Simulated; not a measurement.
# Ce4Si4Os4, PBE: a self-consistent calculation at fixed positions

Program: an electronic-structure code (development build), plane waves with its own PAW datasets. The cell is strained, with displaced atoms. It was generated, and needn't be a real material.

## Input

Lengths are in Å, energies in eV and positions fractional. Keys for the starting density, mixing and convergence are left out.

```yaml
crystal:
  lattice:
    - [8.346824, -0.070893, 0.024099]
    - [-0.035447, 4.217605, 0.001238]
    - [0.020115, 0.002067, 7.076784]
  atoms:
    - { symbol: Ce, position: [0.126124, 0.250704, 0.679996] }
    - { symbol: Ce, position: [0.625662, 0.242255, 0.67908] }
    - { symbol: Ce, position: [0.371959, 0.745631, 0.318167] }
    - { symbol: Ce, position: [0.874826, 0.757067, 0.319761] }
    - { symbol: Si, position: [0.124502, 0.252508, 0.183186] }
    - { symbol: Si, position: [0.627318, 0.25053, 0.167419] }
    - { symbol: Si, position: [0.374304, 0.751533, 0.827626] }
    - { symbol: Si, position: [0.874735, 0.749512, 0.82598] }
    - { symbol: Os, position: [0.372411, 0.250555, 0.999741] }
    - { symbol: Os, position: [0.875554, 0.251042, 0.002748] }
    - { symbol: Os, position: [0.130028, 0.751159, 0.999853] }
    - { symbol: Os, position: [0.628931, 0.744647, 0.99444] }
kpoints:
  mp_grid: { grid: [2, 4, 3], shift: [0.0, 0.5, 0.5] }
magnetization:
  spin_polarized: false
scf:
  occupations: { method: fermi_dirac }
  lower_state_search: "off"
hamiltonian:
  pseudopotentials: { kind: paw }
  xc: pbe
basis:
  ecutwfc: 420
```

## Result

- Free energy: -74391.2508 eV per cell, -6199.2709 eV per atom (its zero depends on the PAW datasets)
- Energy extrapolated to zero smearing: -74390.8527 eV per cell
- Valence electrons: 128
- k-points at the start of the run: 12
- Spin: not polarised

Electrons near each atom are the smooth valence density's integral over a sphere (radii in Å: Ce 1.40, Si 1.40, Os 1.40). The spheres may overlap, only waves up to 11 Å⁻¹ are summed, and the values aren't ionic charges.

| Atom | Electrons |
|---|---|
| Ce 1 | 9.37 |
| Ce 2 | 9.37 |
| Ce 3 | 9.37 |
| Ce 4 | 9.37 |
| Si 5 | 3.85 |
| Si 6 | 3.94 |
| Si 7 | 3.96 |
| Si 8 | 3.91 |
| Os 9 | 15.12 |
| Os 10 | 15.13 |
| Os 11 | 15.11 |
| Os 12 | 15.14 |

Long-wave Fourier components of the smooth valence density, as its integral over the cell times exp(-iG·r), in electrons:

| h k l | d, Å | Re | Im |
|---|---|---|---|
| 1 0 0 | 8.346 | 0.30 | -0.40 |
| 0 0 1 | 7.077 | 46.8 | 0.18 |
| 1 0 1 | 5.413 | -0.42 | -0.80 |
| 1 0 -1 | 5.382 | 0.19 | 0.56 |
| 0 1 0 | 4.217 | -0.02 | -0.01 |
| 2 0 0 | 4.173 | -2.17 | 0.03 |
| 1 -1 0 | 3.790 | 0.34 | 0.35 |
| 1 1 0 | 3.739 | 0.34 | 0.06 |
| 0 1 1 | 3.624 | 14.7 | 0.32 |
| 0 1 -1 | 3.622 | -15.8 | -0.04 |
| 2 0 1 | 3.604 | 14.9 | 0.28 |
| 2 0 -1 | 3.586 | -17.6 | 0.09 |
| 0 0 2 | 3.538 | 22.8 | 0.35 |
| 1 -1 1 | 3.344 | 0.22 | -0.29 |

This state isn't known to be the ground state.
